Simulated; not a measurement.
# LaTi, PBEsol with spin-orbit coupling: a self-consistent calculation at fixed positions

Program: an electronic-structure code (development build), plane waves with its own PAW datasets. The cell is a known structure type with other elements put in, at an estimated volume. It was generated, and needn't be a real material.

## Input

Lengths are in Å, energies in eV and positions fractional. Keys for the starting density, mixing and convergence are left out.

```yaml
crystal:
  lattice:
    - [3.809749, 0.0, 0.0]
    - [0.0, 3.809749, 0.0]
    - [0.0, 0.0, 3.809749]
  atoms:
    - { symbol: La, position: [0.0, 0.0, 0.0] }
    - { symbol: Ti, position: [0.5, 0.5, 0.5], spin: 1, spin_axis: [1.0, 0.0, 0.0] }
kpoints:
  mp_grid: { grid: [5, 5, 5], shift: [0.0, 0.0, 0.0] }
magnetization:
  noncollinear: true
  spin_orbit: true
scf:
  occupations: { method: gaussian, width: 0.0899 }
hamiltonian:
  pseudopotentials: { kind: paw_fr }
  xc: pbesol
basis:
  ecutwfc: 420
```

## Result

- Free energy: -8639.6100 eV per cell, -4319.8050 eV per atom (its zero depends on the PAW datasets)
- Energy extrapolated to zero smearing: -8639.6047 eV per cell
- Valence electrons: 23
- k-points at the start of the run: 18
- Spin: spinor wavefunctions, with every site's spin moment under 0.01 μB

Electrons near each atom are the smooth valence density's integral over a sphere (radii in Å: La 1.40, Ti 1.40). The spheres may overlap, only waves up to 11 Å⁻¹ are summed, and the values aren't ionic charges.

| Atom | Electrons |
|---|---|
| La 1 | 8.30 |
| Ti 2 | 10.61 |

Long-wave Fourier components of the smooth valence density, as its integral over the cell times exp(-iG·r), in electrons:

| h k l | d, Å | Re | Im |
|---|---|---|---|
| 0 0 1 | 3.810 | -2.91 | 0.00 |
| 0 1 0 | 3.810 | -2.91 | 0.00 |
| 1 0 0 | 3.810 | -2.91 | 0.00 |
| 0 1 1 | 2.694 | 9.80 | 0.00 |
| 0 1 -1 | 2.694 | 9.80 | 0.00 |
| 1 0 1 | 2.694 | 9.80 | 0.00 |
| 1 0 -1 | 2.694 | 9.80 | 0.00 |
| 1 1 0 | 2.694 | 9.80 | 0.00 |
| 1 -1 0 | 2.694 | 9.80 | 0.00 |
| 1 1 1 | 2.200 | -3.34 | 0.00 |
| 1 1 -1 | 2.200 | -3.34 | 0.00 |
| 1 -1 1 | 2.200 | -3.34 | 0.00 |
| 1 -1 -1 | 2.200 | -3.34 | 0.00 |
| 0 0 2 | 1.905 | 5.75 | 0.00 |

This state isn't known to be the ground state.
